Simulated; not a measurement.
# Sb2Co2LuYb, a composed functional: a self-consistent calculation at fixed positions

Program: an electronic-structure code (development build), plane waves with its own PAW datasets. The cell is a crystal's, with a point defect. It was generated, and needn't be a real material.

## Input

Lengths are in Å, energies in eV and positions fractional. Keys for the starting density, mixing and convergence are left out.

```yaml
crystal:
  lattice:
    - [2.212101, 3.831596, 0.054281]
    - [-2.24479, 3.850469, 0.053339]
    - [0.001607, 0.105915, 7.622213]
  atoms:
    - { symbol: Sb, position: [0.389762, 0.269759, 0.765598] }
    - { symbol: Sb, position: [0.635812, 0.705425, 0.230265] }
    - { symbol: Co, position: [0.374625, 0.334713, 0.277242] }
    - { symbol: Co, position: [0.60323, 0.68817, 0.75112] }
    - { symbol: Lu, position: [0.964059, 0.987425, 0.024767] }
    - { symbol: Yb, position: [0.928081, 0.014148, 0.48421] }
kpoints:
  mp_grid: { grid: [5, 5, 3], shift: [0.5, 0.0, 0.5] }
magnetization:
  spin_polarized: false
scf:
  occupations: { method: fermi_dirac }
  lower_state_search: "off"
hamiltonian:
  pseudopotentials: { kind: paw }
  xc:
    exchange: { pbe: { weight: 1.0, kappa: 0.653, mu: 0.1144 } }
    correlation: lyp
basis:
  ecutwfc: 420
```

## Result

- Free energy: -51148.0802 eV per cell, -8524.6800 eV per atom (its zero depends on the PAW datasets)
- Energy extrapolated to zero smearing: -51147.9147 eV per cell
- Valence electrons: 113
- k-points at the start of the run: 38
- Spin: not polarised

Electrons near each atom are the smooth valence density's integral over a sphere (radii in Å: Sb 1.40, Co 1.39, Lu 1.40, Yb 1.40). The spheres may overlap, only waves up to 11 Å⁻¹ are summed, and the values aren't ionic charges.

| Atom | Electrons |
|---|---|
| Sb 1 | 13.39 |
| Sb 2 | 13.43 |
| Co 3 | 16.75 |
| Co 4 | 16.71 |
| Lu 5 | 22.89 |
| Yb 6 | 22.10 |

Long-wave Fourier components of the smooth valence density, as its integral over the cell times exp(-iG·r), in electrons:

| h k l | d, Å | Re | Im |
|---|---|---|---|
| 0 0 1 | 7.620 | 1.14 | -5.53 |
| 0 1 0 | 3.869 | 21.3 | 0.46 |
| 1 0 0 | 3.841 | -0.77 | 12.3 |
| 1 1 0 | 3.840 | 17.3 | 12.6 |
| 0 0 2 | 3.810 | -11.3 | 2.10 |
| 0 1 1 | 3.469 | -3.38 | 3.87 |
| 1 1 1 | 3.468 | 11.2 | -7.83 |
| 1 0 1 | 3.450 | -0.48 | -8.47 |
| 0 1 -1 | 3.431 | 6.00 | 6.76 |
| 1 0 -1 | 3.410 | 4.40 | 5.23 |
| 1 1 -1 | 3.391 | -10.6 | 1.17 |
| 1 1 2 | 2.743 | 37.2 | 7.89 |
| 0 1 2 | 2.733 | 51.4 | -4.81 |
| 1 0 2 | 2.725 | 62.5 | 5.00 |

This state isn't known to be the ground state.
